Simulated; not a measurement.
# Bi2Na6, PBE: a self-consistent calculation at fixed positions

Program: an electronic-structure code (development build), plane waves with its own PAW datasets. The cell is a known structure type with other elements put in, then strained and with its atoms displaced. It was generated, and needn't be a real material.

## Input

Lengths are in Å, energies in eV and positions fractional. Keys for the starting density, mixing and convergence are left out.

```yaml
crystal:
  lattice:
    - [2.834312, 5.107929, -0.112363]
    - [-2.567144, 4.953679, -0.136779]
    - [0.043208, -0.254553, 9.570718]
  atoms:
    - { symbol: Bi, position: [0.311452, 0.322207, 0.24804] }
    - { symbol: Bi, position: [0.66983, 0.670723, 0.754993] }
    - { symbol: Na, position: [0.998259, 0.993024, 0.259138] }
    - { symbol: Na, position: [0.001571, 0.977339, 0.760443] }
    - { symbol: Na, position: [0.347064, 0.343382, 0.592481] }
    - { symbol: Na, position: [0.687804, 0.647453, 0.074888] }
    - { symbol: Na, position: [0.320302, 0.336391, 0.921535] }
    - { symbol: Na, position: [0.661454, 0.661145, 0.40871] }
kpoints:
  mp_grid: { grid: [4, 4, 2], shift: [0.0, 0.5, 0.0] }
magnetization:
  spin_polarized: false
scf:
  occupations: { method: methfessel_paxton, width: 0.083 }
  lower_state_search: "off"
hamiltonian:
  pseudopotentials: { kind: paw }
  xc: pbe
basis:
  ecutwfc: 420
```

## Result

- Free energy: -33714.5616 eV per cell, -4214.3202 eV per atom (its zero depends on the PAW datasets)
- Energy extrapolated to zero smearing: -33714.5616 eV per cell
- Valence electrons: 84
- k-points at the start of the run: 16
- Spin: not polarised

Electrons near each atom are the smooth valence density's integral over a sphere (radii in Å: Bi 1.40, Na 1.40). The spheres may overlap, only waves up to 11 Å⁻¹ are summed, and the values aren't ionic charges.

| Atom | Electrons |
|---|---|
| Bi 1 | 12.90 |
| Bi 2 | 12.91 |
| Na 3 | 8.25 |
| Na 4 | 8.25 |
| Na 5 | 8.22 |
| Na 6 | 8.25 |
| Na 7 | 8.24 |
| Na 8 | 8.22 |

Long-wave Fourier components of the smooth valence density, as its integral over the cell times exp(-iG·r), in electrons:

| h k l | d, Å | Re | Im |
|---|---|---|---|
| 0 0 1 | 9.561 | 1.52 | 0.21 |
| 1 1 0 | 5.020 | -13.5 | 0.32 |
| 1 0 0 | 4.866 | -9.36 | -0.20 |
| 0 0 2 | 4.780 | -23.4 | 2.48 |
| 0 1 0 | 4.646 | -12.1 | 0.87 |
| 1 1 -1 | 4.542 | -5.98 | -2.03 |
| 1 0 -1 | 4.364 | 7.76 | 1.77 |
| 1 1 1 | 4.353 | 1.17 | 0.84 |
| 1 0 1 | 4.311 | -4.86 | -1.42 |
| 0 1 -1 | 4.235 | 6.42 | 0.20 |
| 0 1 1 | 4.125 | -7.67 | -0.60 |
| 1 1 -2 | 3.555 | -11.8 | -1.48 |
| 1 0 -2 | 3.436 | -11.6 | -0.55 |
| 0 1 -2 | 3.389 | -11.0 | -3.06 |

This state isn't known to be the ground state.
